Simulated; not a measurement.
# Be4N3, PBE: a self-consistent calculation at fixed positions

Program: an electronic-structure code (development build), plane waves with its own PAW datasets. The cell is a crystal's, with a point defect. It was generated, and needn't be a real material.

## Input

Lengths are in Å, energies in eV and positions fractional. Keys for the starting density, mixing and convergence are left out.

```yaml
crystal:
  lattice:
    - [-1.859691, 1.971925, 3.707595]
    - [1.938269, -1.885226, 3.703535]
    - [1.9436, 1.973196, 0.041319]
  atoms:
    - { symbol: Be, position: [0.977099, 0.990213, 0.918714] }
    - { symbol: Be, position: [0.973737, 0.521276, 0.523218] }
    - { symbol: Be, position: [0.481518, 0.037348, 0.468236] }
    - { symbol: Be, position: [0.519876, 0.517807, 0.990068] }
    - { symbol: "N", position: [0.21819, 0.271299, 0.017251] }
    - { symbol: "N", position: [0.737596, 0.226824, 0.502146] }
    - { symbol: "N", position: [0.740056, 0.738213, 0.049344] }
kpoints:
  mp_grid: { grid: [4, 4, 6], shift: [0.5, 0.0, 0.5] }
magnetization:
  spin_polarized: false
scf:
  occupations: { method: fermi_dirac, width: 0.0725 }
  lower_state_search: "off"
hamiltonian:
  pseudopotentials: { kind: paw }
  xc: pbe
total_charge: 2
basis:
  ecutwfc: 420
```

## Result

- Free energy: -1536.5285 eV per cell, -219.5041 eV per atom (its zero depends on the PAW datasets)
- Energy extrapolated to zero smearing: -1536.4991 eV per cell
- Valence electrons: 21
- k-points at the start of the run: 48
- Spin: not polarised

Electrons near each atom are the smooth valence density's integral over a sphere (radii in Å: Be 1.31, N 1.02). The spheres may overlap, only waves up to 11 Å⁻¹ are summed, and the values aren't ionic charges.

| Atom | Electrons |
|---|---|
| Be 1 | 2.28 |
| Be 2 | 2.45 |
| Be 3 | 2.58 |
| Be 4 | 2.35 |
| N 5 | 4.55 |
| N 6 | 4.69 |
| N 7 | 4.75 |

Long-wave Fourier components of the smooth valence density, as its integral over the cell times exp(-iG·r), in electrons:

| h k l | d, Å | Re | Im |
|---|---|---|---|
| 1 0 0 | 4.373 | 0.21 | 4.79 |
| 0 1 0 | 4.368 | -0.28 | -4.16 |
| 1 1 0 | 3.704 | -4.12 | 0.13 |
| 0 0 1 | 2.768 | 2.92 | -1.08 |
| 1 -1 0 | 2.706 | 3.07 | 0.96 |
| 1 0 1 | 2.372 | 0.94 | -2.39 |
| 0 1 1 | 2.344 | -0.35 | 2.74 |
| 0 1 -1 | 2.332 | -1.52 | 2.54 |
| 1 0 -1 | 2.308 | 0.14 | -2.74 |
| 1 1 1 | 2.251 | -6.63 | 0.06 |
| 2 1 0 | 2.248 | -0.89 | 2.42 |
| 1 2 0 | 2.246 | 1.66 | -2.15 |
| 2 0 0 | 2.186 | -6.29 | -1.48 |
| 1 1 -1 | 2.186 | -6.21 | -2.16 |

This state isn't known to be the ground state.
